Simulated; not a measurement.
# O6Ba2MoOs, LDA: a self-consistent calculation at fixed positions

Program: an electronic-structure code (development build), plane waves with its own PAW datasets. The cell is a known structure type with other elements put in, at an estimated volume. It was generated, and needn't be a real material.

## Input

Lengths are in Å, energies in eV and positions fractional. Keys for the starting density, mixing and convergence are left out.

```yaml
crystal:
  lattice:
    - [0.0, 4.08037627, 4.08037627]
    - [4.08037627, 0.0, 4.08037627]
    - [4.08037627, 4.08037627, 0.0]
  atoms:
    - { symbol: O, position: [0.736, 0.264, 0.264] }
    - { symbol: O, position: [0.264, 0.736, 0.264] }
    - { symbol: O, position: [0.264, 0.736, 0.736] }
    - { symbol: O, position: [0.736, 0.264, 0.736] }
    - { symbol: O, position: [0.264, 0.264, 0.736] }
    - { symbol: O, position: [0.736, 0.736, 0.264] }
    - { symbol: Ba, position: [0.25, 0.25, 0.25] }
    - { symbol: Ba, position: [0.75, 0.75, 0.75] }
    - { symbol: Mo, position: [0.5, 0.5, 0.5] }
    - { symbol: Os, position: [0.0, 0.0, 0.0] }
kpoints:
  mp_grid: { grid: [4, 4, 4], shift: [0.0, 0.0, 0.0] }
magnetization:
  spin_polarized: false
scf:
  occupations: { method: fermi_dirac, width: 0.0289 }
  lower_state_search: "off"
hamiltonian:
  pseudopotentials: { kind: paw }
  xc: lda
basis:
  ecutwfc: 420
```

## Result

- Free energy: -30858.6135 eV per cell, -3085.8614 eV per atom (its zero depends on the PAW datasets)
- Energy extrapolated to zero smearing: -30858.6135 eV per cell
- Valence electrons: 86
- k-points at the start of the run: 8
- Spin: not polarised

Electrons near each atom are the smooth valence density's integral over a sphere (radii in Å: O 0.95, Ba 1.40, Mo 1.40, Os 1.40). The spheres may overlap, only waves up to 11 Å⁻¹ are summed, and the values aren't ionic charges.

| Atom | Electrons |
|---|---|
| O 1 | 5.69 |
| O 2 | 5.69 |
| O 3 | 5.69 |
| O 4 | 5.69 |
| O 5 | 5.69 |
| O 6 | 5.69 |
| Ba 7 | 7.39 |
| Ba 8 | 7.39 |
| Mo 9 | 13.78 |
| Os 10 | 14.76 |

Long-wave Fourier components of the smooth valence density, as its integral over the cell times exp(-iG·r), in electrons:

| h k l | d, Å | Re | Im |
|---|---|---|---|
| 0 0 1 | 4.712 | -0.95 | 0.00 |
| 0 1 0 | 4.712 | -0.95 | 0.00 |
| 1 0 0 | 4.712 | -0.95 | 0.00 |
| 1 1 1 | 4.712 | -0.95 | 0.00 |
| 0 1 1 | 4.080 | 20.9 | 0.00 |
| 1 0 1 | 4.080 | 20.9 | 0.00 |
| 1 1 0 | 4.080 | 20.9 | 0.00 |
| 1 2 1 | 2.885 | 13.8 | 0.00 |
| 2 1 1 | 2.885 | 13.8 | 0.00 |
| 0 1 -1 | 2.885 | 13.8 | 0.00 |
| 1 0 -1 | 2.885 | 13.8 | 0.00 |
| 1 1 2 | 2.885 | 13.8 | 0.00 |
| 1 -1 0 | 2.885 | 13.8 | 0.00 |
| 0 1 2 | 2.461 | 1.87 | 0.00 |

This state isn't known to be the ground state.
